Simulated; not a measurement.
# Yb4Te4, PBE: a self-consistent calculation at fixed positions

Program: an electronic-structure code (development build), plane waves with its own PAW datasets. The cell is strained, with displaced atoms. It was generated, and needn't be a real material.

## Input

Lengths are in Å, energies in eV and positions fractional. Keys for the starting density, mixing and convergence are left out.

```yaml
crystal:
  lattice:
    - [-3.116982, 3.112708, 6.232167]
    - [3.115841, -3.115076, 6.23278]
    - [3.117283, 3.114764, -0.000877]
  atoms:
    - { symbol: Yb, position: [0.004475, 0.022602, 0.99656] }
    - { symbol: Yb, position: [0.00261, 0.500813, 0.539407] }
    - { symbol: Yb, position: [0.504441, 0.977195, 0.492417] }
    - { symbol: Yb, position: [0.508561, 0.508127, 0.000558] }
    - { symbol: Te, position: [0.266123, 0.265502, 0.979625] }
    - { symbol: Te, position: [0.22169, 0.734159, 0.496068] }
    - { symbol: Te, position: [0.747502, 0.238751, 0.477616] }
    - { symbol: Te, position: [0.725772, 0.763933, 0.006935] }
kpoints:
  mp_grid: { grid: [3, 3, 4], shift: [0.0, 0.0, 0.0] }
magnetization:
  spin_polarized: false
scf:
  occupations: { method: fermi_dirac }
  lower_state_search: "off"
hamiltonian:
  pseudopotentials: { kind: paw }
  xc: pbe
basis:
  ecutwfc: 420
```

## Result

- Free energy: -83111.5080 eV per cell, -10388.9385 eV per atom (its zero depends on the PAW datasets)
- Energy extrapolated to zero smearing: -83111.3901 eV per cell
- Valence electrons: 160
- k-points at the start of the run: 19
- Spin: not polarised

Electrons near each atom are the smooth valence density's integral over a sphere (radii in Å: Yb 1.40, Te 1.40). The spheres may overlap, only waves up to 11 Å⁻¹ are summed, and the values aren't ionic charges.

| Atom | Electrons |
|---|---|
| Yb 1 | 22.04 |
| Yb 2 | 22.09 |
| Yb 3 | 22.08 |
| Yb 4 | 22.07 |
| Te 5 | 14.28 |
| Te 6 | 14.29 |
| Te 7 | 14.28 |
| Te 8 | 14.31 |

Long-wave Fourier components of the smooth valence density, as the integral over the cell of the density times exp(-iG·r), in electrons:

| h k l | d, Å | Re | Im |
|---|---|---|---|
| 0 1 0 | 7.195 | -0.98 | 1.24 |
| 1 0 0 | 7.194 | -1.30 | 0.94 |
| 1 1 0 | 6.232 | -0.56 | -1.02 |
| 0 0 1 | 4.407 | 0.62 | 3.25 |
| 1 -1 0 | 4.405 | -0.14 | 8.36 |
| 1 0 -1 | 3.759 | -7.46 | -5.59 |
| 0 1 1 | 3.759 | 0.49 | -9.60 |
| 1 2 0 | 3.758 | 0.58 | -9.17 |
| 2 1 0 | 3.758 | 9.38 | 2.46 |
| 0 1 -1 | 3.757 | -1.08 | 0.82 |
| 1 0 1 | 3.756 | -0.77 | 5.98 |
| 1 1 -1 | 3.599 | 28.8 | 0.18 |
| 0 2 0 | 3.598 | 27.9 | -1.67 |
| 1 1 1 | 3.598 | 28.4 | -11.7 |

This state isn't known to be the ground state.
